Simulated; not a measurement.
# Cu4O8Sr2, PBE +U: a self-consistent calculation at fixed positions

Program: an electronic-structure code (development build), plane waves with its own PAW datasets. The cell is a known structure type with other elements put in, at an estimated volume. It was generated, and needn't be a real material.

## Input

Lengths are in Å, energies in eV and positions fractional. Keys for the starting density, mixing and convergence are left out.

```yaml
crystal:
  lattice:
    - [0.0, 5.97289189, 0.0]
    - [4.29080829, -2.98644544, 4.46531827]
    - [2.66440308, 0.0, -4.46531827]
  atoms:
    - { symbol: Cu, position: [0.6153, 0.4974, 0.2698] }
    - { symbol: Cu, position: [0.1179, 0.5026, 0.2302] }
    - { symbol: Cu, position: [0.3847, 0.5026, 0.7302] }
    - { symbol: Cu, position: [0.8821, 0.4974, 0.7698] }
    - { symbol: O, position: [0.4762, 0.7044, 0.4824] }
    - { symbol: O, position: [0.7718, 0.2956, 0.0176] }
    - { symbol: O, position: [0.5238, 0.2956, 0.5176] }
    - { symbol: O, position: [0.2282, 0.7044, 0.9824] }
    - { symbol: O, position: [0.2894, 0.3228, 0.0318] }
    - { symbol: O, position: [0.9666, 0.6772, 0.4682] }
    - { symbol: O, position: [0.7106, 0.6772, 0.9682] }
    - { symbol: O, position: [0.0334, 0.3228, 0.5318] }
    - { symbol: Sr, position: [0.301, 0.0, 0.75] }
    - { symbol: Sr, position: [0.699, 0.0, 0.25] }
kpoints:
  mp_grid: { grid: [4, 3, 4], shift: [0.5, 0.0, 0.5] }
magnetization:
  spin_polarized: true
scf:
  occupations: { method: cold, width: 0.1049 }
hamiltonian:
  pseudopotentials: { kind: paw }
  xc: pbe
  hubbard:
    projectors: all-electron-ortho-atomic
    sites: [{ species: Cu, l: d, u_eff: 4.8 }]
basis:
  ecutwfc: 420
```

## Result

- Free energy: -38118.2302 eV per cell, -2722.7307 eV per atom (its zero depends on the PAW datasets)
- Energy extrapolated to zero smearing: -38118.2302 eV per cell
- Valence electrons: 144
- k-points at the start of the run: 24
- Spin: collinear
- Total spin moment of the cell: about 8.0 μB

Electrons near each atom are the smooth valence density's integral over a sphere (radii in Å: Cu 1.40, O 0.95, Sr 1.40). The spheres may overlap, only waves up to 11 Å⁻¹ are summed, and the values aren't ionic charges. The spin moments are the program's own, from other spheres that don't overlap.

| Atom | Electrons | Spin moment, μB |
|---|---|---|
| Cu 1 | 18.83 | 0.81 |
| Cu 2 | 18.83 | 0.81 |
| Cu 3 | 18.83 | 0.81 |
| Cu 4 | 18.83 | 0.81 |
| O 5 | 5.57 | 0.53 |
| O 6 | 5.57 | 0.53 |
| O 7 | 5.57 | 0.53 |
| O 8 | 5.57 | 0.53 |
| O 9 | 5.56 | 0.55 |
| O 10 | 5.56 | 0.55 |
| O 11 | 5.56 | 0.55 |
| O 12 | 5.56 | 0.55 |
| Sr 13 | 8.13 | 0.02 |
| Sr 14 | 8.13 | 0.02 |

Long-wave Fourier components of the smooth valence density, as its integral over the cell times exp(-iG·r), in electrons:

| h k l | d, Å | Re | Im |
|---|---|---|---|
| 0 1 0 | 5.973 | -70.6 | 0.00 |
| 1 0 0 | 5.342 | -6.36 | 0.00 |
| 1 -1 0 | 5.342 | -6.36 | 0.00 |
| 1 0 -1 | 3.893 | -5.49 | 0.00 |
| 1 -1 1 | 3.893 | 5.49 | 0.00 |
| 1 0 1 | 3.458 | 14.2 | 0.00 |
| 1 -1 -1 | 3.458 | -14.2 | 0.00 |
| 1 1 0 | 3.313 | -2.77 | 0.00 |
| 1 -2 0 | 3.313 | -2.77 | 0.00 |
| 1 1 -1 | 3.095 | -13.7 | 0.00 |
| 1 -2 1 | 3.095 | 13.7 | 0.00 |
| 2 -1 0 | 2.986 | -14.1 | 0.00 |
| 0 2 0 | 2.986 | 40.4 | 0.00 |
| 2 0 0 | 2.671 | -0.57 | 0.00 |

This state isn't known to be the ground state.
